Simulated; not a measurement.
# Cl4O4Fe4, PBE +U: a self-consistent calculation at fixed positions

Program: an electronic-structure code (development build), plane waves with its own PAW datasets. The cell is a known structure type with other elements put in, then strained and with its atoms displaced. It was generated, and needn't be a real material.

## Input

Lengths are in Å, energies in eV and positions fractional. Keys for the starting density, mixing and convergence are left out.

```yaml
crystal:
  lattice:
    - [7.20974, 0.021597, 0.017508]
    - [0.010799, 3.544713, -0.008485]
    - [0.014838, -0.014382, 6.173963]
  atoms:
    - { symbol: Cl, position: [0.000312, 0.510613, 0.641233] }
    - { symbol: Cl, position: [0.50153, 0.498321, 0.631998] }
    - { symbol: Cl, position: [0.243242, 0.009966, 0.363684] }
    - { symbol: Cl, position: [0.743277, 0.996612, 0.366505] }
    - { symbol: O, position: [0.002189, 0.989112, 0.990984] }
    - { symbol: O, position: [0.498987, 0.990134, 0.995897] }
    - { symbol: O, position: [0.254971, 0.492958, 0.995582] }
    - { symbol: O, position: [0.748666, 0.494537, 0.005427] }
    - { symbol: Fe, position: [0.007304, 0.503339, 0.180529], spin: 4.0 }
    - { symbol: Fe, position: [0.497863, 0.50202, 0.176748], spin: 4.0 }
    - { symbol: Fe, position: [0.246633, 0.007526, 0.818414], spin: 4.0 }
    - { symbol: Fe, position: [0.75798, 0.009546, 0.8179], spin: 4.0 }
kpoints:
  mp_grid: { grid: [3, 5, 3], shift: [0.0, 0.0, 0.5] }
magnetization:
  spin_polarized: true
scf:
  occupations: { method: fermi_dirac, width: 0.064 }
hamiltonian:
  pseudopotentials: { kind: paw }
  xc: pbe
  hubbard:
    sites: [{ species: Fe, l: d, u_eff: 4.55 }]
    projectors: all-electron-ortho-atomic
basis:
  ecutwfc: 420
```

## Result

- Free energy: -24499.6721 eV per cell, -2041.6393 eV per atom (its zero depends on the PAW datasets)
- Energy extrapolated to zero smearing: -24499.6721 eV per cell
- Valence electrons: 116
- k-points at the start of the run: 23
- Spin: collinear
- Total spin moment of the cell: about 0.0 μB

Electrons near each atom are the smooth valence density's integral over a sphere (radii in Å: Cl 1.28, O 0.95, Fe 1.40). The spheres may overlap, only waves up to 11 Å⁻¹ are summed, and the values aren't ionic charges. The spin moments are the program's own, from other spheres that don't overlap.

| Atom | Electrons | Spin moment, μB |
|---|---|---|
| Cl 1 | 6.27 | -0.01 |
| Cl 2 | 6.25 | 0.01 |
| Cl 3 | 6.26 | -0.03 |
| Cl 4 | 6.25 | 0.02 |
| O 5 | 5.66 | -0.23 |
| O 6 | 5.63 | 0.23 |
| O 7 | 5.66 | -0.24 |
| O 8 | 5.63 | 0.24 |
| Fe 9 | 15.00 | -3.82 |
| Fe 10 | 15.11 | 3.81 |
| Fe 11 | 15.13 | -3.80 |
| Fe 12 | 15.05 | 3.81 |

Long-wave Fourier components of the smooth valence density, as its integral over the cell times exp(-iG·r), in electrons:

| h k l | d, Å | Re | Im |
|---|---|---|---|
| 1 0 0 | 7.210 | 0.79 | -0.93 |
| 0 0 1 | 6.174 | 31.3 | 0.76 |
| 1 0 1 | 4.701 | -0.34 | 0.49 |
| 1 0 -1 | 4.678 | 0.59 | -1.69 |
| 2 0 0 | 3.605 | 0.06 | -0.76 |
| 0 1 0 | 3.545 | -0.05 | -0.58 |
| 1 1 0 | 3.189 | 0.82 | 0.92 |
| 1 -1 0 | 3.173 | 1.22 | 0.18 |
| 2 0 1 | 3.120 | -1.23 | -28.8 |
| 2 0 -1 | 3.106 | 2.15 | 30.0 |
| 0 0 2 | 3.087 | -12.6 | 0.14 |
| 0 1 -1 | 3.080 | -1.64 | -30.4 |
| 0 1 1 | 3.068 | 0.64 | 30.1 |
| 1 0 2 | 2.843 | -1.37 | 1.63 |

This state isn't known to be the ground state.
